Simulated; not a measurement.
# Cu2Bi2S4, PBE: a self-consistent calculation at fixed positions

Program: an electronic-structure code (development build), plane waves with its own PAW datasets. The cell is a known structure type with other elements put in, at an estimated volume. It was generated, and needn't be a real material.

## Input

Lengths are in Å, energies in eV and positions fractional. Keys for the starting density, mixing and convergence are left out.

```yaml
crystal:
  lattice:
    - [6.563409, 0.0, 0.0]
    - [0.0, 2.037984, -3.316522]
    - [-4.254737, -7.435102, 0.0]
  atoms:
    - { symbol: Cu, position: [0.0, 0.0, 0.0] }
    - { symbol: Cu, position: [0.5, 0.0, 0.5] }
    - { symbol: Bi, position: [0.0, 0.5, 0.5] }
    - { symbol: Bi, position: [0.5, 0.5, 0.0] }
    - { symbol: S, position: [0.02, 0.74, 0.24] }
    - { symbol: S, position: [0.52, 0.74, 0.74] }
    - { symbol: S, position: [0.48, 0.26, 0.26] }
    - { symbol: S, position: [0.98, 0.26, 0.76] }
kpoints:
  mp_grid: { grid: [4, 5, 3], shift: [0.0, 0.5, 0.0] }
magnetization:
  spin_polarized: true
  magnetic_field: -162.75
scf:
  occupations: { method: fermi_dirac }
hamiltonian:
  pseudopotentials: { kind: paw }
  xc: pbe
basis:
  ecutwfc: 420
```

## Result

- Free energy: -41652.9812 eV per cell, -5206.6227 eV per atom (its zero depends on the PAW datasets)
- Energy extrapolated to zero smearing: -41652.9716 eV per cell
- Valence electrons: 92
- k-points at the start of the run: 31
- Spin: collinear, with every site's spin moment under 0.01 μB

Electrons near each atom are the smooth valence density's integral over a sphere (radii in Å: Cu 1.40, Bi 1.40, S 1.32). The spheres may overlap, only waves up to 11 Å⁻¹ are summed, and the values aren't ionic charges.

| Atom | Electrons |
|---|---|
| Cu 1 | 18.21 |
| Cu 2 | 18.21 |
| Bi 3 | 12.68 |
| Bi 4 | 12.68 |
| S 5 | 5.28 |
| S 6 | 5.28 |
| S 7 | 5.28 |
| S 8 | 5.28 |

Long-wave Fourier components of the smooth valence density, as the integral over the cell of the density times exp(-iG·r), in electrons:

| h k l | d, Å | Re | Im |
|---|---|---|---|
| 1 0 -1 | 6.167 | 14.1 | 0.00 |
| 1 0 1 | 3.317 | 12.3 | 0.00 |
| 0 1 0 | 3.317 | 12.3 | 0.00 |
| 0 1 -2 | 3.317 | 12.3 | 0.00 |
| 0 0 2 | 3.167 | 35.0 | 0.00 |
| 1 1 -1 | 3.167 | 35.0 | 0.00 |
| 1 -1 1 | 3.167 | 35.0 | 0.00 |
| 2 0 -2 | 3.083 | 35.3 | 0.00 |
| 2 0 0 | 2.724 | 50.3 | 0.00 |
| 1 1 -3 | 2.724 | 50.4 | 0.00 |
| 1 -1 -1 | 2.724 | 50.3 | 0.00 |
| 2 1 -2 | 2.492 | 11.9 | 0.00 |
| 2 -1 0 | 2.492 | 11.9 | 0.00 |
| 1 0 -3 | 2.492 | 11.9 | 0.00 |

This state isn't known to be the ground state.
